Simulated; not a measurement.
# MnSb2O6, PBE: a self-consistent calculation at fixed positions

Program: an electronic-structure code (development build), plane waves with its own PAW datasets. The cell is disordered. It was generated, and needn't be a real material.

## Input

Lengths are in Å, energies in eV and positions fractional. Keys for the starting density, mixing and convergence are left out.

```yaml
crystal:
  lattice:
    - [5.270695, 1.00909, -0.275879]
    - [-0.351407, 4.917731, -0.754682]
    - [-0.108549, 0.821378, 4.58406]
  atoms:
    - { symbol: Mn, position: [0.013872, 0.794657, 0.01881] }
    - { symbol: Sb, position: [0.647745, 0.291483, 0.008275] }
    - { symbol: Sb, position: [0.910875, 0.464384, 0.524019] }
    - { symbol: O, position: [0.442072, 0.895022, 0.101613] }
    - { symbol: O, position: [0.482326, 0.088613, 0.569569] }
    - { symbol: O, position: [0.456289, 0.593298, 0.373823] }
    - { symbol: O, position: [0.27124, 0.290229, 0.269584] }
    - { symbol: O, position: [0.546649, 0.728655, 0.745533] }
    - { symbol: O, position: [0.215838, 0.195027, 0.869952] }
kpoints:
  mp_grid: { grid: [4, 4, 4], shift: [0.0, 0.5, 0.5] }
magnetization:
  spin_polarized: false
scf:
  occupations: { method: fermi_dirac }
  lower_state_search: "off"
hamiltonian:
  pseudopotentials: { kind: paw }
  xc: pbe
basis:
  ecutwfc: 420
```

## Result

- Free energy: -20247.9382 eV per cell, -2249.7709 eV per atom (its zero depends on the PAW datasets)
- Energy extrapolated to zero smearing: -20247.7477 eV per cell
- Valence electrons: 81
- k-points at the start of the run: 32
- Spin: not polarised

Electrons near each atom are the smooth valence density's integral over a sphere (radii in Å: Mn 1.40, Sb 1.40, O 0.95). The spheres may overlap, only waves up to 11 Å⁻¹ are summed, and the values aren't ionic charges.

| Atom | Electrons |
|---|---|
| Mn 1 | 13.81 |
| Sb 2 | 12.86 |
| Sb 3 | 12.94 |
| O 4 | 5.31 |
| O 5 | 5.29 |
| O 6 | 5.33 |
| O 7 | 5.36 |
| O 8 | 5.33 |
| O 9 | 5.35 |

Long-wave Fourier components of the smooth valence density, as its integral over the cell times exp(-iG·r), in electrons:

| h k l | d, Å | Re | Im |
|---|---|---|---|
| 1 0 0 | 5.327 | -4.33 | 2.01 |
| 0 1 0 | 4.947 | -6.98 | -3.28 |
| 0 0 1 | 4.652 | 11.0 | -1.10 |
| 1 1 0 | 3.874 | -5.38 | -1.81 |
| 1 0 -1 | 3.583 | 6.61 | -1.83 |
| 0 1 1 | 3.444 | 13.1 | 5.75 |
| 1 0 1 | 3.430 | -2.83 | 0.10 |
| 1 -1 0 | 3.418 | -7.00 | -15.5 |
| 0 1 -1 | 3.336 | 13.1 | 1.23 |
| 1 1 -1 | 2.987 | 8.87 | 17.9 |
| 1 1 1 | 2.967 | 20.5 | 9.12 |
| 1 -1 -1 | 2.823 | 4.68 | -11.5 |
| 1 -1 1 | 2.691 | 4.70 | -13.8 |
| 2 0 0 | 2.663 | 16.6 | 0.75 |

This state isn't known to be the ground state.
